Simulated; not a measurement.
# Te4Ag2Sb2, PBEsol: a self-consistent calculation at fixed positions

Program: an electronic-structure code (development build), plane waves with its own PAW datasets. The cell is a known structure type with other elements put in, at an estimated volume. It was generated, and needn't be a real material.

## Input

Lengths are in Å, energies in eV and positions fractional. Keys for the starting density, mixing and convergence are left out.

```yaml
crystal:
  lattice:
    - [5.183183, 4.115765, 0.0]
    - [5.183183, -4.115765, 0.0]
    - [0.0, 0.0, -6.235707]
  atoms:
    - { symbol: Te, position: [0.6822, 0.9744, 0.76] }
    - { symbol: Te, position: [0.3178, 0.0256, 0.26] }
    - { symbol: Te, position: [0.9744, 0.6822, 0.24] }
    - { symbol: Te, position: [0.0256, 0.3178, 0.74] }
    - { symbol: Ag, position: [0.5023, 0.5023, 0.0] }
    - { symbol: Ag, position: [0.4977, 0.4977, 0.5] }
    - { symbol: Sb, position: [0.237, 0.763, 0.75] }
    - { symbol: Sb, position: [0.763, 0.237, 0.25] }
kpoints:
  mp_grid: { grid: [3, 3, 3], shift: [0.0, 0.0, 0.5] }
magnetization:
  spin_polarized: false
scf:
  occupations: { method: gaussian, width: 0.1034 }
  lower_state_search: "off"
hamiltonian:
  pseudopotentials: { kind: paw }
  xc: pbesol
basis:
  ecutwfc: 420
```

## Result

- Free energy: -55461.8893 eV per cell, -6932.7362 eV per atom (its zero depends on the PAW datasets)
- Energy extrapolated to zero smearing: -55461.8656 eV per cell
- Valence electrons: 132
- k-points at the start of the run: 8
- Spin: not polarised

Electrons near each atom are the smooth valence density's integral over a sphere (radii in Å: Te 1.40, Ag 1.40, Sb 1.40). The spheres may overlap, only waves up to 11 Å⁻¹ are summed, and the values aren't ionic charges.

| Atom | Electrons |
|---|---|
| Te 1 | 13.82 |
| Te 2 | 13.82 |
| Te 3 | 13.82 |
| Te 4 | 13.82 |
| Ag 5 | 17.99 |
| Ag 6 | 17.99 |
| Sb 7 | 12.89 |
| Sb 8 | 12.89 |

Long-wave Fourier components of the smooth valence density, as the integral over the cell of the density times exp(-iG·r), in electrons:

| h k l | d, Å | Re | Im |
|---|---|---|---|
| 0 1 0 | 6.446 | -16.3 | 0.00 |
| 1 0 0 | 6.446 | -16.3 | 0.00 |
| 1 1 0 | 5.183 | 28.1 | 0.00 |
| 0 1 1 | 4.482 | -4.37 | 2.09 |
| 0 1 -1 | 4.482 | 4.37 | 2.09 |
| 1 0 1 | 4.482 | 4.37 | 2.09 |
| 1 0 -1 | 4.482 | -4.37 | 2.09 |
| 1 -1 0 | 4.116 | -3.50 | 0.00 |
| 1 1 1 | 3.986 | 0.00 | 1.55 |
| 1 1 -1 | 3.986 | 0.00 | 1.55 |
| 1 -1 1 | 3.435 | -36.7 | 0.00 |
| 1 -1 -1 | 3.435 | 36.7 | 0.00 |
| 0 2 0 | 3.223 | 13.9 | 0.00 |
| 2 0 0 | 3.223 | 13.9 | 0.00 |

This state isn't known to be the ground state.
